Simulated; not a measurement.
# GdK, PBE: a self-consistent calculation at fixed positions

Program: an electronic-structure code (development build), plane waves with its own PAW datasets. The system is an isolated atom, molecule or cluster in a periodic box.

## Input

Lengths are in Å, energies in eV and positions fractional. Keys for the starting density, mixing and convergence are left out.

```yaml
crystal:
  lattice:
    - [9.459615, 0.0, 0.0]
    - [0.0, 8.601465, 0.0]
    - [0.0, 0.0, 9.41702]
  atoms:
    - { symbol: Gd, position: [0.919119, 0.491943, 0.203165] }
    - { symbol: K, position: [0.216827, 0.737498, 0.967338] }
kpoints:
  mp_grid: { grid: [1, 1, 1], shift: [0.0, 0.0, 0.0] }
magnetization:
  spin_polarized: false
scf:
  occupations: { method: fermi_dirac }
  lower_state_search: "off"
hamiltonian:
  pseudopotentials: { kind: paw }
  xc: pbe
basis:
  ecutwfc: 420
```

## Result

- Free energy: -10860.0718 eV per cell, -5430.0359 eV per atom (its zero depends on the PAW datasets)
- Energy extrapolated to zero smearing: -10859.5233 eV per cell
- Valence electrons: 27
- k-points at the start of the run: 1
- Spin: not polarised

Electrons near each atom are the smooth valence density's integral over a sphere (radii in Å: Gd 1.40, K 1.40). The spheres may overlap, only waves up to 11 Å⁻¹ are summed, and the values aren't ionic charges.

| Atom | Electrons |
|---|---|
| Gd 1 | 15.80 |
| K 2 | 7.79 |

Long-wave Fourier components of the smooth valence density, as its integral over the cell times exp(-iG·r), in electrons:

| h k l | d, Å | Re | Im |
|---|---|---|---|
| 1 0 0 | 9.460 | 16.3 | 0.08 |
| 0 0 1 | 9.417 | 12.9 | -14.3 |
| 0 1 0 | 8.601 | -17.1 | 7.18 |
| 1 0 1 | 6.674 | 14.3 | -17.9 |
| 1 0 -1 | 6.674 | -3.20 | 7.63 |
| 1 1 0 | 6.364 | -5.93 | -5.92 |
| 1 -1 0 | 6.364 | -21.3 | -7.77 |
| 0 1 1 | 6.351 | -7.31 | 21.7 |
| 0 1 -1 | 6.351 | -2.87 | -7.50 |
| 1 1 1 | 5.273 | -4.74 | 12.9 |
| 1 1 -1 | 5.273 | 10.6 | -13.3 |
| 1 -1 1 | 5.273 | -16.6 | 8.31 |
| 1 -1 -1 | 5.273 | -4.68 | -13.8 |
| 2 0 0 | 4.730 | 1.19 | 9.09 |

This state isn't known to be the ground state.
